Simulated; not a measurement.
# Ge6Zn6Li6, r2SCAN: a self-consistent calculation at fixed positions

Program: an electronic-structure code (development build), plane waves with its own PAW datasets. The cell is disordered. It was generated, and needn't be a real material.

## Input

Lengths are in Å, energies in eV and positions fractional. Keys for the starting density, mixing and convergence are left out.

```yaml
crystal:
  lattice:
    - [8.404687, 0.13653, -0.915524]
    - [-0.329162, 6.291195, 0.595716]
    - [-1.363036, 0.741891, 6.213435]
  atoms:
    - { symbol: Ge, position: [0.585222, 0.226214, 0.096902] }
    - { symbol: Ge, position: [0.644724, 0.428873, 0.732624] }
    - { symbol: Zn, position: [0.514071, 0.051495, 0.746961] }
    - { symbol: Zn, position: [0.756157, 0.206784, 0.514827] }
    - { symbol: Zn, position: [0.756324, 0.812795, 0.742011] }
    - { symbol: Zn, position: [0.833704, 0.485221, 0.19852] }
    - { symbol: Li, position: [0.84388, 0.050697, 0.048782] }
    - { symbol: Li, position: [0.168871, 0.998827, 0.097254] }
    - { symbol: Zn, position: [0.467612, 0.447107, 0.315003] }
    - { symbol: Zn, position: [0.542866, 0.651295, 0.960766] }
    - { symbol: Li, position: [0.060355, 0.411082, 0.023445] }
    - { symbol: Li, position: [0.223825, 0.754, 0.831802] }
    - { symbol: Li, position: [0.267894, 0.626211, 0.478002] }
    - { symbol: Li, position: [0.233333, 0.207657, 0.44003] }
    - { symbol: Ge, position: [0.664448, 0.827717, 0.309347] }
    - { symbol: Ge, position: [0.909633, 0.560679, 0.595832] }
    - { symbol: Ge, position: [0.982395, 0.961759, 0.488604] }
    - { symbol: Ge, position: [0.283958, 0.328664, 0.844954] }
kpoints:
  mp_grid: { grid: [3, 3, 3], shift: [0.0, 0.5, 0.0] }
magnetization:
  spin_polarized: false
scf:
  occupations: { method: fermi_dirac, width: 0.0164 }
  lower_state_search: "off"
hamiltonian:
  pseudopotentials: { kind: paw }
  xc: r2scan
basis:
  ecutwfc: 500
```

## Result

- Free energy: -46999.3179 eV per cell, -2611.0732 eV per atom (its zero depends on the PAW datasets)
- Energy extrapolated to zero smearing: -46999.3157 eV per cell
- Valence electrons: 174
- k-points at the start of the run: 14
- Spin: not polarised

Electrons near each atom are the smooth valence density's integral over a sphere (radii in Å: Ge 1.40, Zn 1.40, Li 1.40). The spheres may overlap, only waves up to 11 Å⁻¹ are summed, and the values aren't ionic charges.

| Atom | Electrons |
|---|---|
| Ge 1 | 13.23 |
| Ge 2 | 13.09 |
| Zn 3 | 11.28 |
| Zn 4 | 11.45 |
| Zn 5 | 11.40 |
| Zn 6 | 11.29 |
| Li 7 | 2.76 |
| Li 8 | 2.52 |
| Zn 9 | 11.25 |
| Zn 10 | 11.46 |
| Li 11 | 2.74 |
| Li 12 | 2.67 |
| Li 13 | 2.57 |
| Li 14 | 2.72 |
| Ge 15 | 12.95 |
| Ge 16 | 13.05 |
| Ge 17 | 12.89 |
| Ge 18 | 12.82 |

Long-wave Fourier components of the smooth valence density, as the integral over the cell of the density times exp(-iG·r), in electrons:

| h k l | d, Å | Re | Im |
|---|---|---|---|
| 1 0 0 | 8.023 | -25.6 | 48.9 |
| 0 1 0 | 6.175 | -17.3 | -10.1 |
| 0 0 1 | 5.938 | -9.95 | 13.7 |
| 1 0 -1 | 5.700 | -31.4 | -13.1 |
| 1 1 0 | 4.952 | -4.53 | 11.9 |
| 1 -1 0 | 4.837 | 18.6 | -14.1 |
| 0 1 1 | 4.828 | -10.1 | -6.09 |
| 1 -1 -1 | 4.647 | -5.15 | 3.46 |
| 1 0 1 | 4.188 | -21.7 | -15.9 |
| 2 0 0 | 4.012 | -1.11 | -7.95 |
| 2 0 -1 | 3.945 | 1.75 | -7.13 |
| 0 1 -1 | 3.884 | -9.76 | -7.38 |
| 1 1 -1 | 3.843 | -3.47 | 8.21 |
| 1 1 1 | 3.764 | -13.0 | -19.7 |

This state isn't known to be the ground state.
